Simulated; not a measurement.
# Ni3V2Ga2, PBE: a self-consistent calculation at fixed positions

Program: an electronic-structure code (development build), plane waves with its own PAW datasets. The cell is a crystal's, with a point defect. It was generated, and needn't be a real material.

## Input

Lengths are in Å, energies in eV and positions fractional. Keys for the starting density, mixing and convergence are left out.

```yaml
crystal:
  lattice:
    - [-2.973145, 5.772103, 2.894583]
    - [2.958541, -0.024196, 2.928371]
    - [2.951689, 2.883996, -0.017344]
  atoms:
    - { symbol: Ni, position: [0.123274, 0.326361, 0.297767] }
    - { symbol: Ni, position: [0.616074, 0.880459, 0.272472] }
    - { symbol: Ni, position: [0.380407, 0.124361, 0.739031] }
    - { symbol: V, position: [0.255697, 0.765343, 0.487141] }
    - { symbol: V, position: [0.74858, 0.23262, 0.50721] }
    - { symbol: Ga, position: [0.994002, 0.004679, 0.995077] }
    - { symbol: Ga, position: [0.500624, 0.502546, 0.017307] }
kpoints:
  mp_grid: { grid: [3, 5, 5], shift: [0.5, 0.5, 0.0] }
magnetization:
  spin_polarized: false
scf:
  occupations: { method: fermi_dirac }
  lower_state_search: "off"
hamiltonian:
  pseudopotentials: { kind: paw }
  xc: pbe
basis:
  ecutwfc: 420
```

## Result

- Free energy: -30911.0854 eV per cell, -4415.8693 eV per atom (its zero depends on the PAW datasets)
- Energy extrapolated to zero smearing: -30910.9734 eV per cell
- Valence electrons: 106
- k-points at the start of the run: 38
- Spin: not polarised

Electrons near each atom are the smooth valence density's integral over a sphere (radii in Å: Ni 1.38, V 1.40, Ga 1.40). The spheres may overlap, only waves up to 11 Å⁻¹ are summed, and the values aren't ionic charges.

| Atom | Electrons |
|---|---|
| Ni 1 | 17.90 |
| Ni 2 | 17.96 |
| Ni 3 | 17.95 |
| V 4 | 12.27 |
| V 5 | 12.09 |
| Ga 6 | 12.21 |
| Ga 7 | 12.40 |

Long-wave Fourier components of the smooth valence density, as its integral over the cell times exp(-iG·r), in electrons:

| h k l | d, Å | Re | Im |
|---|---|---|---|
| 1 0 0 | 6.741 | -13.4 | -11.6 |
| 0 1 1 | 3.549 | 6.86 | 10.6 |
| 0 1 0 | 3.544 | 16.3 | -13.4 |
| 1 0 1 | 3.505 | 8.24 | -5.67 |
| 1 -1 0 | 3.397 | 3.73 | 14.8 |
| 0 0 1 | 3.386 | -5.98 | -14.7 |
| 2 0 0 | 3.370 | 4.27 | -13.1 |
| 1 1 1 | 3.359 | 3.36 | 13.1 |
| 1 -1 -1 | 2.959 | -5.83 | -0.94 |
| 1 1 0 | 2.928 | -5.65 | -4.32 |
| 2 0 1 | 2.891 | -5.86 | 3.83 |
| 1 0 -1 | 2.702 | -7.99 | 9.89 |
| 2 -1 0 | 2.695 | -5.69 | 6.43 |
| 2 1 1 | 2.655 | -8.49 | 11.6 |

This state isn't known to be the ground state.
